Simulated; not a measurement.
# Ge2O8Rh4, PBE +U: a self-consistent calculation at fixed positions

Program: an electronic-structure code (development build), plane waves with its own PAW datasets. The cell is a known structure type with other elements put in, then strained and with its atoms displaced. It was generated, and needn't be a real material.

## Input

Lengths are in Å, energies in eV and positions fractional. Keys for the starting density, mixing and convergence are left out.

```yaml
crystal:
  lattice:
    - [-0.073832, 4.254409, 4.374561]
    - [4.278529, -0.09376, 4.394488]
    - [4.259539, 4.255346, -0.07477]
  atoms:
    - { symbol: Ge, position: [0.000294, 0.026486, 0.014654] }
    - { symbol: Ge, position: [0.255415, 0.225508, 0.251964] }
    - { symbol: O, position: [0.379917, 0.372368, 0.354751] }
    - { symbol: O, position: [0.408446, 0.89563, 0.881547] }
    - { symbol: O, position: [0.366029, 0.36051, 0.902447] }
    - { symbol: O, position: [0.879578, 0.358276, 0.87265] }
    - { symbol: O, position: [0.919506, 0.385225, 0.366407] }
    - { symbol: O, position: [0.898487, 0.889513, 0.840921] }
    - { symbol: O, position: [0.39663, 0.882956, 0.3342] }
    - { symbol: O, position: [0.93195, 0.874635, 0.339147] }
    - { symbol: Rh, position: [0.604814, 0.652709, 0.65155], spin: 1.0 }
    - { symbol: Rh, position: [0.190681, 0.57552, 0.615291], spin: -1.0 }
    - { symbol: Rh, position: [0.630895, 0.646408, 0.097259], spin: 1.0 }
    - { symbol: Rh, position: [0.608274, 0.16, 0.622262], spin: -1.0 }
kpoints:
  mp_grid: { grid: [4, 4, 4], shift: [0.5, 0.0, 0.5] }
magnetization:
  spin_polarized: true
scf:
  occupations: { method: fermi_dirac }
hamiltonian:
  pseudopotentials: { kind: paw }
  xc: pbe
  hubbard:
    sites: [{ species: Rh, l: d, u_eff: 3.91 }]
    projectors: all-electron-ortho-atomic
total_charge: -1
basis:
  ecutwfc: 420
```

## Result

- Free energy: -38707.5783 eV per cell, -2764.8270 eV per atom (its zero depends on the PAW datasets)
- Energy extrapolated to zero smearing: -38707.5536 eV per cell
- Valence electrons: 145
- k-points at the start of the run: 32
- Spin: collinear
- Total spin moment of the cell: about 0.9 μB

Electrons near each atom are the smooth valence density's integral over a sphere (radii in Å: Ge 1.40, O 0.95, Rh 1.40). The spheres may overlap, only waves up to 11 Å⁻¹ are summed, and the values aren't ionic charges. The spin moments are the program's own, from other spheres that don't overlap.

| Atom | Electrons | Spin moment, μB |
|---|---|---|
| Ge 1 | 14.52 | 0.01 |
| Ge 2 | 14.91 | 0.00 |
| O 3 | 5.75 | 0.06 |
| O 4 | 5.77 | 0.04 |
| O 5 | 5.82 | -0.02 |
| O 6 | 5.80 | -0.02 |
| O 7 | 5.73 | 0.01 |
| O 8 | 5.59 | 0.06 |
| O 9 | 5.78 | 0.00 |
| O 10 | 5.78 | 0.01 |
| Rh 11 | 16.22 | 1.28 |
| Rh 12 | 16.30 | -0.75 |
| Rh 13 | 16.44 | 0.62 |
| Rh 14 | 16.29 | -0.69 |

Long-wave Fourier components of the smooth valence density, as its integral over the cell times exp(-iG·r), in electrons:

| h k l | d, Å | Re | Im |
|---|---|---|---|
| 0 1 0 | 5.065 | -6.82 | 2.27 |
| 1 0 0 | 5.035 | -13.7 | 0.93 |
| 0 0 1 | 5.033 | -3.34 | 7.44 |
| 1 1 1 | 4.920 | -9.49 | -12.0 |
| 1 1 0 | 4.421 | -1.80 | -3.03 |
| 0 1 1 | 4.305 | 4.25 | -3.06 |
| 1 0 1 | 4.300 | -1.37 | -1.18 |
| 0 1 -1 | 3.117 | 19.8 | 7.45 |
| 1 0 -1 | 3.104 | 20.8 | 11.6 |
| 1 -1 0 | 3.076 | 21.7 | 8.01 |
| 1 2 1 | 3.064 | 18.0 | 2.42 |
| 2 1 1 | 3.049 | 20.9 | 7.04 |
| 1 1 2 | 3.010 | 18.7 | -3.32 |
| 1 1 -1 | 2.673 | 17.7 | -28.1 |

This state isn't known to be the ground state.
